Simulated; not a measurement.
# Bi2Cl4Cu2S2, a composed functional: a self-consistent calculation at fixed positions

Program: an electronic-structure code (development build), plane waves with its own PAW datasets. The cell matches entry 1537244 of the Crystallography Open Database, at 1.020 times its volume per atom.

## Input

Lengths are in Å, energies in eV and positions fractional. Keys for the starting density, mixing and convergence are left out.

```yaml
crystal:
  lattice:
    - [3.994608, 0.0, 0.0]
    - [1.997304, -6.434247, 0.0]
    - [0.0, 0.0, -8.652467]
  atoms:
    - { symbol: Bi, position: [0.2997, 0.4006, 0.75] }
    - { symbol: Bi, position: [0.7003, 0.5994, 0.25] }
    - { symbol: Cl, position: [0.35239, 0.29522, 0.43825] }
    - { symbol: Cl, position: [0.64761, 0.70478, 0.93825] }
    - { symbol: Cl, position: [0.64761, 0.70478, 0.56175] }
    - { symbol: Cl, position: [0.35239, 0.29522, 0.06175] }
    - { symbol: Cu, position: [0.0, 0.0, 0.5] }
    - { symbol: Cu, position: [0.0, 0.0, 0.0] }
    - { symbol: S, position: [0.93727, 0.12546, 0.75] }
    - { symbol: S, position: [0.06273, 0.87454, 0.25] }
kpoints:
  mp_grid: { grid: [3, 2, 1], shift: [0, 0, 0] }
magnetization:
  spin_polarized: false
scf:
  occupations: { method: fermi_dirac }
hamiltonian:
  pseudopotentials: { kind: paw }
  xc:
    exchange: hjs_pbesol
    correlation: pbesol
    exx: { coeff: 0.269, omega: 0.239 }
basis:
  ecutwfc: 420
```

## Result

The hybrid ran on the mesh above. Its free energy and density were then corrected to a 5×3×2 mesh, by adding the change that a PBEsol run showed between the two meshes.

- Free energy: -43833.1729 eV per cell, -4383.3173 eV per atom (its zero depends on the PAW datasets)
- Valence electrons: 108
- k-points at the start of the run: 4
- Spin: not polarised

Electrons near each atom are the smooth valence density's integral over a sphere (radii in Å: Bi 1.40, Cl 1.28, Cu 1.40, S 1.32). The spheres may overlap, only waves up to 11 Å⁻¹ are summed, and the values aren't ionic charges.

| Atom | Electrons |
|---|---|
| Bi 1 | 12.54 |
| Bi 2 | 12.54 |
| Cl 3 | 6.19 |
| Cl 4 | 6.19 |
| Cl 5 | 6.19 |
| Cl 6 | 6.19 |
| Cu 7 | 18.38 |
| Cu 8 | 18.38 |
| S 9 | 5.36 |
| S 10 | 5.36 |

Long-wave Fourier components of the smooth valence density, as its integral over the cell times exp(-iG·r), in electrons:

| h k l | d, Å | Re | Im |
|---|---|---|---|
| 0 1 0 | 6.434 | 15.5 | 0.00 |
| 0 1 1 | 5.163 | 11.8 | 0.00 |
| 0 1 -1 | 5.163 | -11.8 | 0.00 |
| 0 0 2 | 4.326 | 18.6 | 0.00 |
| 1 0 0 | 3.815 | 21.7 | 0.00 |
| 1 1 0 | 3.815 | 21.7 | 0.00 |
| 0 1 2 | 3.590 | 38.0 | 0.00 |
| 0 1 -2 | 3.590 | 38.0 | 0.00 |
| 1 0 1 | 3.491 | 9.44 | 0.00 |
| 1 0 -1 | 3.491 | -9.44 | 0.00 |
| 1 1 1 | 3.491 | -9.43 | 0.00 |
| 1 1 -1 | 3.491 | 9.43 | 0.00 |
| 0 2 0 | 3.217 | 22.4 | 0.00 |
| 0 2 1 | 3.015 | -6.76 | 0.00 |

This state isn't known to be the ground state.
